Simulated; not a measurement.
# GeSe4, r2SCAN: a self-consistent calculation at fixed positions

Program: an electronic-structure code (development build), plane waves with its own PAW datasets. The cell is a known structure type with other elements put in, then strained and with its atoms displaced. It was generated, and needn't be a real material.

## Input

Lengths are in Å, energies in eV and positions fractional. Keys for the starting density, mixing and convergence are left out.

```yaml
crystal:
  lattice:
    - [-3.412847, 3.439746, 3.039944]
    - [3.535169, -3.544414, 3.266934]
    - [3.429131, 3.560698, -3.144611]
  atoms:
    - { symbol: Ge, position: [0.00048, 0.000641, 0.989031] }
    - { symbol: Se, position: [0.380438, 0.390557, 0.348388] }
    - { symbol: Se, position: [0.643317, 0.9865, 0.027292] }
    - { symbol: Se, position: [0.995989, 0.018726, 0.645637] }
    - { symbol: Se, position: [0.991365, 0.649387, 0.990943] }
kpoints:
  mp_grid: { grid: [4, 4, 4], shift: [0.0, 0.0, 0.0] }
magnetization:
  spin_polarized: false
scf:
  occupations: { method: tetrahedron }
  lower_state_search: "off"
hamiltonian:
  pseudopotentials: { kind: paw }
  xc: r2scan
basis:
  ecutwfc: 500
```

## Result

- Free energy: -26210.7304 eV per cell, -5242.1461 eV per atom (its zero depends on the PAW datasets)
- Valence electrons: 78
- k-points at the start of the run: 36
- Spin: not polarised

Electrons near each atom are the smooth valence density's integral over a sphere (radii in Å: Ge 1.40, Se 1.40). The spheres may overlap, only waves up to 11 Å⁻¹ are summed, and the values aren't ionic charges.

| Atom | Electrons |
|---|---|
| Ge 1 | 14.43 |
| Se 2 | 14.88 |
| Se 3 | 15.04 |
| Se 4 | 15.09 |
| Se 5 | 15.04 |

Long-wave Fourier components of the smooth valence density, as its integral over the cell times exp(-iG·r), in electrons:

| h k l | d, Å | Re | Im |
|---|---|---|---|
| 0 0 1 | 4.949 | 22.5 | -1.02 |
| 1 -1 0 | 4.921 | 23.8 | 2.74 |
| 0 1 0 | 4.760 | 20.1 | 1.82 |
| 0 1 -1 | 4.758 | 20.9 | 0.69 |
| 1 0 0 | 4.611 | 20.2 | 2.37 |
| 1 0 -1 | 4.588 | 20.1 | -5.39 |
| 1 -1 1 | 3.499 | -14.9 | -0.49 |
| 1 -1 -1 | 3.480 | -17.9 | -2.77 |
| 1 1 -1 | 3.151 | -23.0 | 1.58 |
| 1 -2 1 | 2.847 | 3.30 | 29.9 |
| 1 -2 0 | 2.842 | 2.29 | 27.8 |
| 0 1 1 | 2.820 | 7.04 | 27.1 |
| 0 1 -2 | 2.819 | 8.49 | 32.1 |
| 1 0 1 | 2.792 | 6.70 | 29.2 |

This state isn't known to be the ground state.
